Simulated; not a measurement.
# BaGe2Mn2, PBE: a self-consistent calculation at fixed positions

Program: an electronic-structure code (development build), plane waves with its own PAW datasets. The cell is a known structure type with other elements put in, then strained and with its atoms displaced. It was generated, and needn't be a real material.

## Input

Lengths are in Å, energies in eV and positions fractional. Keys for the starting density, mixing and convergence are left out.

```yaml
crystal:
  lattice:
    - [0.058618, 4.194174, -0.021085]
    - [4.10221, 0.058618, -0.004664]
    - [2.08796, 2.160505, -6.767237]
  atoms:
    - { symbol: Ba, position: [0.924583, 0.001933, 0.007323] }
    - { symbol: Ge, position: [0.380244, 0.340307, 0.256776] }
    - { symbol: Ge, position: [0.653071, 0.608556, 0.735613] }
    - { symbol: Mn, position: [0.783413, 0.232166, 0.495013] }
    - { symbol: Mn, position: [0.240083, 0.767032, 0.52968] }
kpoints:
  mp_grid: { grid: [5, 5, 3], shift: [0.0, 0.5, 0.0] }
magnetization:
  spin_polarized: false
scf:
  occupations: { method: fermi_dirac }
  lower_state_search: "off"
hamiltonian:
  pseudopotentials: { kind: paw }
  xc: pbe
basis:
  ecutwfc: 420
```

## Result

- Free energy: -22335.9817 eV per cell, -4467.1963 eV per atom (its zero depends on the PAW datasets)
- Energy extrapolated to zero smearing: -22335.8276 eV per cell
- Valence electrons: 68
- k-points at the start of the run: 38
- Spin: not polarised

Electrons near each atom are the smooth valence density's integral over a sphere (radii in Å: Ba 1.40, Ge 1.40, Mn 1.40). The spheres may overlap, only waves up to 11 Å⁻¹ are summed, and the values aren't ionic charges.

| Atom | Electrons |
|---|---|
| Ba 1 | 7.42 |
| Ge 2 | 12.90 |
| Ge 3 | 12.99 |
| Mn 4 | 14.25 |
| Mn 5 | 14.28 |

Long-wave Fourier components of the smooth valence density, as its integral over the cell times exp(-iG·r), in electrons:

| h k l | d, Å | Re | Im |
|---|---|---|---|
| 0 0 1 | 6.754 | -21.4 | 1.73 |
| 1 0 1 | 4.016 | -11.7 | 3.59 |
| 1 0 0 | 3.993 | -6.59 | 3.69 |
| 0 1 1 | 3.926 | -15.3 | -2.76 |
| 0 1 0 | 3.922 | -6.83 | -2.42 |
| 0 0 2 | 3.377 | 4.98 | -4.72 |
| 1 0 2 | 3.084 | 16.3 | 0.91 |
| 1 0 -1 | 3.053 | 13.3 | -0.26 |
| 0 1 2 | 3.035 | 24.5 | 1.68 |
| 0 1 -1 | 3.029 | 18.5 | 2.20 |
| 1 1 1 | 2.974 | 1.97 | 5.95 |
| 1 -1 0 | 2.891 | 1.54 | -2.03 |
| 1 1 2 | 2.731 | 21.2 | -3.29 |
| 1 1 0 | 2.713 | 19.5 | -0.29 |

This state isn't known to be the ground state.
